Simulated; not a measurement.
# Sb4Cu2Pr2, PBE: a self-consistent calculation at fixed positions

Program: an electronic-structure code (development build), plane waves with its own PAW datasets. The cell matches entry 1526710 of the Crystallography Open Database, at 1.041 times its volume per atom.

## Input

Lengths are in Å, energies in eV and positions fractional. Keys for the starting density, mixing and convergence are left out.

```yaml
crystal:
  lattice:
    - [4.363883, 0.0, 0.0]
    - [0.0, 4.363883, 0.0]
    - [0.0, 0.0, 10.301586]
  atoms:
    - { symbol: Sb, position: [0.25, 0.25, 0.6565] }
    - { symbol: Sb, position: [0.75, 0.75, 0.3435] }
    - { symbol: Cu, position: [0.75, 0.25, 0.0] }
    - { symbol: Cu, position: [0.25, 0.75, 0.0] }
    - { symbol: Pr, position: [0.25, 0.25, 0.2503] }
    - { symbol: Pr, position: [0.75, 0.75, 0.7497] }
    - { symbol: Sb, position: [0.75, 0.25, 0.5] }
    - { symbol: Sb, position: [0.25, 0.75, 0.5] }
kpoints:
  mp_grid: { grid: [4, 4, 2], shift: [0.0, 0.0, 0.0] }
magnetization:
  spin_polarized: false
scf:
  occupations: { method: fermi_dirac }
  lower_state_search: "off"
hamiltonian:
  pseudopotentials: { kind: paw }
  xc: pbe
basis:
  ecutwfc: 420
```

## Result

- Free energy: -53051.0287 eV per cell, -6631.3786 eV per atom (its zero depends on the PAW datasets)
- Energy extrapolated to zero smearing: -53050.5606 eV per cell
- Valence electrons: 124
- k-points at the start of the run: 12
- Spin: not polarised

Electrons near each atom are the smooth valence density's integral over a sphere (radii in Å: Sb 1.40, Cu 1.40, Pr 1.40). The spheres may overlap, only waves up to 11 Å⁻¹ are summed, and the values aren't ionic charges.

| Atom | Electrons |
|---|---|
| Sb 1 | 13.44 |
| Sb 2 | 13.44 |
| Cu 3 | 18.08 |
| Cu 4 | 18.08 |
| Pr 5 | 10.45 |
| Pr 6 | 10.45 |
| Sb 7 | 13.51 |
| Sb 8 | 13.51 |

Long-wave Fourier components of the smooth valence density, as its integral over the cell times exp(-iG·r), in electrons:

| h k l | d, Å | Re | Im |
|---|---|---|---|
| 0 0 1 | 10.302 | -7.08 | 0.00 |
| 0 0 2 | 5.151 | 30.6 | 0.00 |
| 0 1 1 | 4.018 | 2.55 | 0.00 |
| 0 1 -1 | 4.018 | -2.55 | 0.00 |
| 1 0 1 | 4.018 | 2.55 | 0.00 |
| 1 0 -1 | 4.018 | -2.55 | 0.00 |
| 0 0 3 | 3.434 | 30.8 | 0.00 |
| 0 1 2 | 3.330 | -17.4 | 0.00 |
| 0 1 -2 | 3.330 | 17.4 | 0.00 |
| 1 0 2 | 3.330 | -17.4 | 0.00 |
| 1 0 -2 | 3.330 | 17.4 | 0.00 |
| 1 1 0 | 3.086 | 17.8 | 0.00 |
| 1 -1 0 | 3.086 | -17.8 | 0.00 |
| 1 1 1 | 2.956 | 21.1 | 0.00 |

This state isn't known to be the ground state.
